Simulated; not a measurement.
# Cs4O8Ir2B2, a composed functional: a self-consistent calculation at fixed positions

Program: an electronic-structure code (development build), plane waves with its own PAW datasets. The cell is a known structure type with other elements put in, at an estimated volume. It was generated, and needn't be a real material.

## Input

Lengths are in Å, energies in eV and positions fractional. Keys for the starting density, mixing and convergence are left out.

```yaml
crystal:
  lattice:
    - [5.76546906, 0.0, 0.0]
    - [2.88273403, -6.15296739, 0.0]
    - [0.0, 0.0, -8.07363556]
  atoms:
    - { symbol: Cs, position: [0.0739, 0.8522, 0.7698] }
    - { symbol: Cs, position: [0.9261, 0.1478, 0.2698] }
    - { symbol: Cs, position: [0.5915, 0.817, 0.4201] }
    - { symbol: Cs, position: [0.4085, 0.183, 0.9201] }
    - { symbol: O, position: [0.646, 0.708, 0.79] }
    - { symbol: O, position: [0.354, 0.292, 0.29] }
    - { symbol: Ir, position: [0.7935, 0.413, 0.6921] }
    - { symbol: Ir, position: [0.2065, 0.587, 0.1921] }
    - { symbol: B, position: [0.6977, 0.6046, 0.9795] }
    - { symbol: B, position: [0.3023, 0.3954, 0.4795] }
    - { symbol: O, position: [0.4335, 0.683, 0.08] }
    - { symbol: O, position: [0.5665, 0.317, 0.58] }
    - { symbol: O, position: [0.8835, 0.683, 0.08] }
    - { symbol: O, position: [0.1165, 0.317, 0.58] }
    - { symbol: O, position: [0.827, 0.346, 0.942] }
    - { symbol: O, position: [0.173, 0.654, 0.442] }
kpoints:
  mp_grid: { grid: [4, 3, 3], shift: [0.5, 0.5, 0.5] }
magnetization:
  spin_polarized: false
scf:
  occupations: { method: gaussian, width: 0.0147 }
  lower_state_search: "off"
hamiltonian:
  pseudopotentials: { kind: paw }
  xc: { exchange: { rpbe: 0.55, slater: 0.45 }, correlation: pbesol }
basis:
  ecutwfc: 420
```

## Result

- Free energy: -50712.2901 eV per cell, -3169.5181 eV per atom (its zero depends on the PAW datasets)
- Energy extrapolated to zero smearing: -50712.2901 eV per cell
- Valence electrons: 124
- k-points at the start of the run: 12
- Spin: not polarised

Electrons near each atom are the smooth valence density's integral over a sphere (radii in Å: Cs 1.40, O 0.95, Ir 1.40, B 1.15). The spheres may overlap, only waves up to 11 Å⁻¹ are summed, and the values aren't ionic charges.

| Atom | Electrons |
|---|---|
| Cs 1 | 6.70 |
| Cs 2 | 6.70 |
| Cs 3 | 6.70 |
| Cs 4 | 6.70 |
| O 5 | 5.65 |
| O 6 | 5.65 |
| Ir 7 | 16.37 |
| Ir 8 | 16.37 |
| B 9 | 3.55 |
| B 10 | 3.55 |
| O 11 | 5.70 |
| O 12 | 5.70 |
| O 13 | 5.70 |
| O 14 | 5.70 |
| O 15 | 5.64 |
| O 16 | 5.64 |

Long-wave Fourier components of the smooth valence density, as its integral over the cell times exp(-iG·r), in electrons:

| h k l | d, Å | Re | Im |
|---|---|---|---|
| 0 1 0 | 6.153 | -33.9 | 0.00 |
| 1 1 0 | 5.221 | 3.30 | 0.00 |
| 1 0 0 | 5.221 | 3.30 | 0.00 |
| 0 1 1 | 4.894 | 11.4 | 11.0 |
| 0 1 -1 | 4.894 | -11.4 | 11.0 |
| 1 1 1 | 4.384 | 26.5 | -2.38 |
| 1 1 -1 | 4.384 | -26.5 | -2.38 |
| 1 0 1 | 4.384 | -26.5 | 2.38 |
| 1 0 -1 | 4.384 | 26.5 | 2.38 |
| 0 0 2 | 4.037 | -9.50 | -10.8 |
| 0 1 2 | 3.375 | 2.93 | 17.4 |
| 0 1 -2 | 3.375 | 2.93 | -17.4 |
| 1 2 0 | 3.342 | -8.89 | 0.00 |
| 1 -1 0 | 3.342 | -8.89 | 0.00 |

This state isn't known to be the ground state.
